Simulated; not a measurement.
# Pb2Ag2Nb2O2, PBE: a self-consistent calculation at fixed positions

Program: an electronic-structure code (development build), plane waves with its own PAW datasets. The cell is a known structure type with other elements put in, then strained and with its atoms displaced. It was generated, and needn't be a real material.

## Input

Lengths are in Å, energies in eV and positions fractional. Keys for the starting density, mixing and convergence are left out.

```yaml
crystal:
  lattice:
    - [3.761007, -0.066973, 0.109221]
    - [-0.066973, 3.641716, 0.111728]
    - [0.303711, 0.310682, 10.98767]
  atoms:
    - { symbol: Pb, position: [0.219865, 0.224676, 0.875816] }
    - { symbol: Pb, position: [0.768686, 0.752722, 0.109517] }
    - { symbol: Ag, position: [0.279834, 0.272599, 0.344076] }
    - { symbol: Ag, position: [0.750634, 0.732311, 0.651464] }
    - { symbol: Nb, position: [0.236965, 0.269163, 0.604749] }
    - { symbol: Nb, position: [0.750008, 0.764504, 0.397916] }
    - { symbol: O, position: [0.782063, 0.279169, 0.998775] }
    - { symbol: O, position: [0.238471, 0.748068, 0.988712] }
kpoints:
  mp_grid: { grid: [5, 5, 2], shift: [0.0, 0.5, 0.0] }
magnetization:
  spin_polarized: false
scf:
  occupations: { method: fermi_dirac }
  lower_state_search: "off"
hamiltonian:
  pseudopotentials: { kind: paw }
  xc: pbe
basis:
  ecutwfc: 420
```

## Result

- Free energy: -49226.7724 eV per cell, -6153.3465 eV per atom (its zero depends on the PAW datasets)
- Energy extrapolated to zero smearing: -49226.6495 eV per cell
- Valence electrons: 104
- k-points at the start of the run: 26
- Spin: not polarised

Electrons near each atom are the smooth valence density's integral over a sphere (radii in Å: Pb 1.40, Ag 1.40, Nb 1.40, O 0.95). The spheres may overlap, only waves up to 11 Å⁻¹ are summed, and the values aren't ionic charges.

| Atom | Electrons |
|---|---|
| Pb 1 | 12.19 |
| Pb 2 | 12.12 |
| Ag 3 | 18.32 |
| Ag 4 | 18.37 |
| Nb 5 | 11.21 |
| Nb 6 | 11.17 |
| O 7 | 5.73 |
| O 8 | 5.72 |

Long-wave Fourier components of the smooth valence density, as its integral over the cell times exp(-iG·r), in electrons:

| h k l | d, Å | Re | Im |
|---|---|---|---|
| 0 0 1 | 10.959 | -9.12 | 1.24 |
| 0 0 2 | 5.479 | 7.13 | 0.64 |
| 1 0 0 | 3.755 | 2.13 | 0.28 |
| 0 0 3 | 3.653 | 32.9 | 0.70 |
| 0 1 0 | 3.635 | -3.28 | 0.26 |
| 1 0 1 | 3.617 | 2.93 | 3.17 |
| 0 1 1 | 3.514 | 0.26 | 0.43 |
| 1 0 -1 | 3.490 | 5.57 | -3.15 |
| 0 1 -1 | 3.389 | 4.47 | 0.03 |
| 1 0 2 | 3.185 | 29.2 | -0.01 |
| 0 1 2 | 3.117 | 25.6 | 4.49 |
| 1 0 -2 | 3.016 | -23.4 | 4.34 |
| 0 1 -2 | 2.948 | -24.2 | 0.23 |
| 0 0 4 | 2.740 | -32.5 | -1.73 |

This state isn't known to be the ground state.
